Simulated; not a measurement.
# Ir2Na2, PBE: a self-consistent calculation at fixed positions

Program: an electronic-structure code (development build), plane waves with its own PAW datasets. The cell is a known structure type with other elements put in, then strained and with its atoms displaced. It was generated, and needn't be a real material.

## Input

Lengths are in Å, energies in eV and positions fractional. Keys for the starting density, mixing and convergence are left out.

```yaml
crystal:
  lattice:
    - [4.574907, 0.103572, 0.04543]
    - [0.064355, 2.812377, -0.059725]
    - [0.049276, -0.104258, 4.899674]
  atoms:
    - { symbol: Ir, position: [0.187254, 0.446175, 0.702165] }
    - { symbol: Ir, position: [0.771257, 0.510585, 0.339993] }
    - { symbol: Na, position: [0.247316, 0.001547, 0.170034] }
    - { symbol: Na, position: [0.743478, 0.010179, 0.79896] }
kpoints:
  mp_grid: { grid: [4, 6, 4], shift: [0.5, 0.5, 0.0] }
magnetization:
  spin_polarized: false
scf:
  occupations: { method: fermi_dirac, width: 0.0142 }
  lower_state_search: "off"
hamiltonian:
  pseudopotentials: { kind: paw }
  xc: pbe
basis:
  ecutwfc: 420
```

## Result

- Free energy: -26839.1415 eV per cell, -6709.7854 eV per atom (its zero depends on the PAW datasets)
- Energy extrapolated to zero smearing: -26839.1395 eV per cell
- Valence electrons: 52
- k-points at the start of the run: 48
- Spin: not polarised

Electrons near each atom are the smooth valence density's integral over a sphere (radii in Å: Ir 1.40, Na 1.40). The spheres may overlap, only waves up to 11 Å⁻¹ are summed, and the values aren't ionic charges.

| Atom | Electrons |
|---|---|
| Ir 1 | 15.87 |
| Ir 2 | 15.83 |
| Na 3 | 8.80 |
| Na 4 | 8.97 |

Long-wave Fourier components of the smooth valence density, as its integral over the cell times exp(-iG·r), in electrons:

| h k l | d, Å | Re | Im |
|---|---|---|---|
| 0 0 1 | 4.896 | -5.32 | 2.14 |
| 1 0 0 | 4.571 | 6.76 | 0.90 |
| 1 0 1 | 3.377 | 4.19 | -1.66 |
| 1 0 -1 | 3.306 | -7.92 | -6.43 |
| 0 1 0 | 2.808 | -5.12 | -2.95 |
| 0 1 -1 | 2.483 | 8.04 | 0.40 |
| 0 0 2 | 2.448 | -17.9 | 1.03 |
| 1 1 0 | 2.443 | -6.67 | -1.88 |
| 0 1 1 | 2.392 | 14.0 | 0.31 |
| 1 -1 0 | 2.345 | -1.45 | -0.03 |
| 2 0 0 | 2.285 | -23.4 | -3.83 |
| 1 1 -1 | 2.209 | 22.9 | 4.16 |
| 1 0 2 | 2.177 | -19.6 | -0.16 |
| 1 1 1 | 2.164 | -18.2 | -2.00 |

This state isn't known to be the ground state.
